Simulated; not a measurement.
# C2Cd6As2, r2SCAN: a self-consistent calculation at fixed positions

Program: an electronic-structure code (development build), plane waves with its own PAW datasets. The cell is a known structure type with other elements put in, at an estimated volume. It was generated, and needn't be a real material.

## Input

Lengths are in Å, energies in eV and positions fractional. Keys for the starting density, mixing and convergence are left out.

```yaml
crystal:
  lattice:
    - [3.571885, 0.0, 0.0]
    - [1.785943, -5.789469, 0.0]
    - [0.0, 0.0, -8.791542]
  atoms:
    - { symbol: C, position: [0.5, 0.0, 0.0] }
    - { symbol: C, position: [0.5, 0.0, 0.5] }
    - { symbol: Cd, position: [0.1283, 0.7434, 0.948] }
    - { symbol: Cd, position: [0.8717, 0.2566, 0.448] }
    - { symbol: Cd, position: [0.8717, 0.2566, 0.052] }
    - { symbol: Cd, position: [0.1283, 0.7434, 0.552] }
    - { symbol: As, position: [0.756, 0.488, 0.75] }
    - { symbol: As, position: [0.244, 0.512, 0.25] }
    - { symbol: Cd, position: [0.452, 0.096, 0.75] }
    - { symbol: Cd, position: [0.548, 0.904, 0.25] }
kpoints:
  mp_grid: { grid: [5, 3, 2], shift: [0.0, 0.5, 0.0] }
magnetization:
  spin_polarized: false
scf:
  occupations: { method: fermi_dirac }
  lower_state_search: "off"
hamiltonian:
  pseudopotentials: { kind: paw }
  xc: r2scan
basis:
  ecutwfc: 500
```

## Result

- Free energy: -59835.0483 eV per cell, -5983.5048 eV per atom (its zero depends on the PAW datasets)
- Energy extrapolated to zero smearing: -59834.9735 eV per cell
- Valence electrons: 158
- k-points at the start of the run: 16
- Spin: not polarised

Electrons near each atom are the smooth valence density's integral over a sphere (radii in Å: C 1.06, Cd 1.40, As 1.40). The spheres may overlap, only waves up to 11 Å⁻¹ are summed, and the values aren't ionic charges.

| Atom | Electrons |
|---|---|
| C 1 | 3.60 |
| C 2 | 3.60 |
| Cd 3 | 18.75 |
| Cd 4 | 18.75 |
| Cd 5 | 18.75 |
| Cd 6 | 18.75 |
| As 7 | 14.03 |
| As 8 | 14.03 |
| Cd 9 | 18.82 |
| Cd 10 | 18.82 |

Long-wave Fourier components of the smooth valence density, as its integral over the cell times exp(-iG·r), in electrons:

| h k l | d, Å | Re | Im |
|---|---|---|---|
| 0 1 0 | 5.790 | 6.74 | 0.00 |
| 0 1 1 | 4.835 | -0.57 | 0.00 |
| 0 1 -1 | 4.835 | 0.57 | 0.00 |
| 0 0 2 | 4.396 | 1.14 | 0.00 |
| 0 1 2 | 3.501 | 1.54 | 0.00 |
| 0 1 -2 | 3.501 | 1.54 | 0.00 |
| 1 0 0 | 3.413 | 7.76 | 0.00 |
| 1 1 0 | 3.413 | 7.76 | 0.00 |
| 1 0 1 | 3.182 | 0.29 | 0.00 |
| 1 0 -1 | 3.182 | -0.29 | 0.00 |
| 1 1 1 | 3.182 | -0.30 | 0.00 |
| 1 1 -1 | 3.182 | 0.30 | 0.00 |
| 0 2 0 | 2.895 | -19.1 | 0.00 |
| 0 2 1 | 2.749 | 22.2 | 0.00 |

This state isn't known to be the ground state.
